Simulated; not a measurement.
# K2SiF6, r2SCAN: a self-consistent calculation at fixed positions

Program: an electronic-structure code (development build), plane waves with its own PAW datasets. The cell is strained, with displaced atoms. It was generated, and needn't be a real material.

## Input

Lengths are in Å, energies in eV and positions fractional. Keys for the starting density, mixing and convergence are left out.

```yaml
crystal:
  lattice:
    - [0.012351, 4.133805, 4.152729]
    - [4.146432, 0.013003, 4.152077]
    - [4.144418, 4.131139, 0.015017]
  atoms:
    - { symbol: K, position: [0.242263, 0.27388, 0.269603] }
    - { symbol: K, position: [0.746805, 0.727604, 0.744029] }
    - { symbol: Si, position: [0.020309, 0.030557, 0.986176] }
    - { symbol: F, position: [0.869854, 0.170222, 0.20304] }
    - { symbol: F, position: [0.204012, 0.82499, 0.177135] }
    - { symbol: F, position: [0.173538, 0.837085, 0.790543] }
    - { symbol: F, position: [0.811853, 0.170215, 0.800151] }
    - { symbol: F, position: [0.206678, 0.200487, 0.769338] }
    - { symbol: F, position: [0.795737, 0.828986, 0.190687] }
kpoints:
  mp_grid: { grid: [4, 4, 4], shift: [0.0, 0.5, 0.0] }
magnetization:
  spin_polarized: false
scf:
  occupations: { method: fermi_dirac, width: 0.0868 }
  lower_state_search: "off"
hamiltonian:
  pseudopotentials: { kind: paw }
  xc: r2scan
basis:
  ecutwfc: 500
```

## Result

- Free energy: -8592.7828 eV per cell, -954.7536 eV per atom (its zero depends on the PAW datasets)
- Energy extrapolated to zero smearing: -8592.7828 eV per cell
- Valence electrons: 64
- k-points at the start of the run: 32
- Spin: not polarised

Electrons near each atom are the smooth valence density's integral over a sphere (radii in Å: K 1.40, Si 1.40, F 0.96). The spheres may overlap, only waves up to 11 Å⁻¹ are summed, and the values aren't ionic charges.

| Atom | Electrons |
|---|---|
| K 1 | 7.81 |
| K 2 | 7.80 |
| Si 3 | 11.28 |
| F 4 | 6.96 |
| F 5 | 6.94 |
| F 6 | 6.90 |
| F 7 | 6.87 |
| F 8 | 6.96 |
| F 9 | 6.83 |

Long-wave Fourier components of the smooth valence density, as the integral over the cell of the density times exp(-iG·r), in electrons:

| h k l | d, Å | Re | Im |
|---|---|---|---|
| 1 1 1 | 4.792 | 15.7 | -0.38 |
| 1 0 0 | 4.773 | 17.5 | -1.47 |
| 0 1 0 | 4.772 | 17.6 | -0.78 |
| 0 0 1 | 4.769 | 12.4 | 1.02 |
| 1 1 0 | 4.145 | 4.11 | -2.34 |
| 0 1 1 | 4.139 | 5.46 | 1.93 |
| 1 0 1 | 4.126 | 3.87 | -0.06 |
| 1 2 1 | 2.934 | 5.12 | 1.88 |
| 2 1 1 | 2.930 | 2.60 | -2.84 |
| 1 1 2 | 2.926 | 2.29 | 1.14 |
| 1 0 -1 | 2.924 | 5.25 | 1.56 |
| 0 1 -1 | 2.919 | 5.66 | 1.99 |
| 1 -1 0 | 2.918 | 9.37 | 2.33 |
| 2 2 1 | 2.504 | -9.56 | 0.05 |

This state isn't known to be the ground state.
